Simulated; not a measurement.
# Ga2MnCo, PBE: a self-consistent calculation at fixed positions

Program: an electronic-structure code (development build), plane waves with its own PAW datasets. The cell is strained, with displaced atoms. It was generated, and needn't be a real material.

## Input

Lengths are in Å, energies in eV and positions fractional. Keys for the starting density, mixing and convergence are left out.

```yaml
crystal:
  lattice:
    - [-0.015979, 2.802841, 2.921266]
    - [2.920143, -0.034074, 2.939361]
    - [2.912136, 2.81293, -0.026067]
  atoms:
    - { symbol: Ga, position: [0.251321, 0.209748, 0.292289] }
    - { symbol: Ga, position: [0.74011, 0.755519, 0.753592] }
    - { symbol: Mn, position: [0.474735, 0.480439, 0.580189] }
    - { symbol: Co, position: [0.985054, 0.019334, 0.972413] }
kpoints:
  mp_grid: { grid: [5, 5, 5], shift: [0.0, 0.0, 0.0] }
magnetization:
  spin_polarized: false
scf:
  occupations: { method: fermi_dirac }
  lower_state_search: "off"
hamiltonian:
  pseudopotentials: { kind: paw }
  xc: pbe
basis:
  ecutwfc: 420
```

## Result

- Free energy: -16590.8712 eV per cell, -4147.7178 eV per atom (its zero depends on the PAW datasets)
- Energy extrapolated to zero smearing: -16590.7728 eV per cell
- Valence electrons: 58
- k-points at the start of the run: 63
- Spin: not polarised

Electrons near each atom are the smooth valence density's integral over a sphere (radii in Å: Ga 1.40, Mn 1.40, Co 1.39). The spheres may overlap, only waves up to 11 Å⁻¹ are summed, and the values aren't ionic charges.

| Atom | Electrons |
|---|---|
| Ga 1 | 12.60 |
| Ga 2 | 12.60 |
| Mn 3 | 14.95 |
| Co 4 | 17.08 |

Long-wave Fourier components of the smooth valence density, as its integral over the cell times exp(-iG·r), in electrons:

| h k l | d, Å | Re | Im |
|---|---|---|---|
| 0 1 0 | 3.368 | 4.92 | -2.71 |
| 0 0 1 | 3.355 | 1.06 | 8.11 |
| 1 0 0 | 3.339 | 1.58 | -0.55 |
| 1 1 1 | 3.314 | 2.56 | 4.42 |
| 1 1 0 | 2.943 | 4.72 | 0.10 |
| 0 1 1 | 2.924 | 4.09 | -2.58 |
| 1 0 1 | 2.825 | 4.01 | 1.87 |
| 1 0 -1 | 2.077 | 29.9 | 6.41 |
| 1 2 1 | 2.071 | 31.5 | 0.90 |
| 0 1 -1 | 2.054 | 28.7 | 5.06 |
| 1 -1 0 | 2.040 | 30.9 | 1.21 |
| 1 1 2 | 2.023 | 28.4 | -4.08 |
| 2 1 1 | 2.022 | 30.8 | 2.07 |
| 1 2 0 | 1.775 | -0.59 | -4.62 |

This state isn't known to be the ground state.
